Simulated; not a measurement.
# Zn2V4O8, LDA: a self-consistent calculation at fixed positions

Program: an electronic-structure code (development build), plane waves with its own PAW datasets. The cell is strained, with displaced atoms. It was generated, and needn't be a real material.

## Input

Lengths are in Å, energies in eV and positions fractional. Keys for the starting density, mixing and convergence are left out.

```yaml
crystal:
  lattice:
    - [-0.129678, 4.191135, 4.237596]
    - [4.25226, 0.017691, 4.090227]
    - [4.289549, 4.081054, -0.019598]
  atoms:
    - { symbol: Zn, position: [0.001481, 0.998139, 0.005438] }
    - { symbol: Zn, position: [0.245231, 0.265268, 0.253483] }
    - { symbol: V, position: [0.613307, 0.62307, 0.632609] }
    - { symbol: V, position: [0.122582, 0.633912, 0.634704] }
    - { symbol: V, position: [0.641021, 0.633446, 0.11194] }
    - { symbol: V, position: [0.62291, 0.118256, 0.62693] }
    - { symbol: O, position: [0.388358, 0.393803, 0.38506] }
    - { symbol: O, position: [0.401622, 0.85607, 0.868538] }
    - { symbol: O, position: [0.380517, 0.390603, 0.846964] }
    - { symbol: O, position: [0.861957, 0.407132, 0.873222] }
    - { symbol: O, position: [0.839451, 0.375799, 0.383815] }
    - { symbol: O, position: [0.854034, 0.874392, 0.867008] }
    - { symbol: O, position: [0.387324, 0.831724, 0.394905] }
    - { symbol: O, position: [0.861599, 0.870002, 0.415968] }
kpoints:
  mp_grid: { grid: [4, 4, 4], shift: [0.5, 0.5, 0.5] }
magnetization:
  spin_polarized: false
scf:
  occupations: { method: fermi_dirac, width: 0.0261 }
  lower_state_search: "off"
hamiltonian:
  pseudopotentials: { kind: paw }
  xc: lda
basis:
  ecutwfc: 420
```

## Result

- Free energy: -22384.0569 eV per cell, -1598.8612 eV per atom (its zero depends on the PAW datasets)
- Energy extrapolated to zero smearing: -22384.0401 eV per cell
- Valence electrons: 124
- k-points at the start of the run: 32
- Spin: not polarised

Electrons near each atom are the smooth valence density's integral over a sphere (radii in Å: Zn 1.40, V 1.40, O 0.95). The spheres may overlap, only waves up to 11 Å⁻¹ are summed, and the values aren't ionic charges.

| Atom | Electrons |
|---|---|
| Zn 1 | 11.74 |
| Zn 2 | 11.64 |
| V 3 | 12.93 |
| V 4 | 12.88 |
| V 5 | 13.05 |
| V 6 | 13.03 |
| O 7 | 5.70 |
| O 8 | 5.70 |
| O 9 | 5.72 |
| O 10 | 5.70 |
| O 11 | 5.70 |
| O 12 | 5.76 |
| O 13 | 5.72 |
| O 14 | 5.70 |

Long-wave Fourier components of the smooth valence density, as the integral over the cell of the density times exp(-iG·r), in electrons:

| h k l | d, Å | Re | Im |
|---|---|---|---|
| 1 0 0 | 5.009 | -7.78 | 8.29 |
| 0 0 1 | 4.835 | -6.38 | 9.04 |
| 1 1 1 | 4.813 | -8.87 | -7.55 |
| 0 1 0 | 4.781 | -7.95 | 9.12 |
| 0 1 1 | 4.332 | -2.94 | 1.16 |
| 1 1 0 | 4.170 | 0.89 | 0.80 |
| 1 0 1 | 4.125 | 1.32 | -0.55 |
| 1 0 -1 | 3.064 | 17.6 | 2.71 |
| 1 -1 0 | 3.019 | 17.4 | 2.45 |
| 2 1 1 | 2.978 | 17.4 | -3.13 |
| 1 1 2 | 2.957 | 17.2 | -1.46 |
| 1 2 1 | 2.948 | 17.0 | -3.96 |
| 0 1 -1 | 2.889 | 17.2 | 0.23 |
| 1 -1 -1 | 2.644 | 17.2 | 16.7 |

This state isn't known to be the ground state.
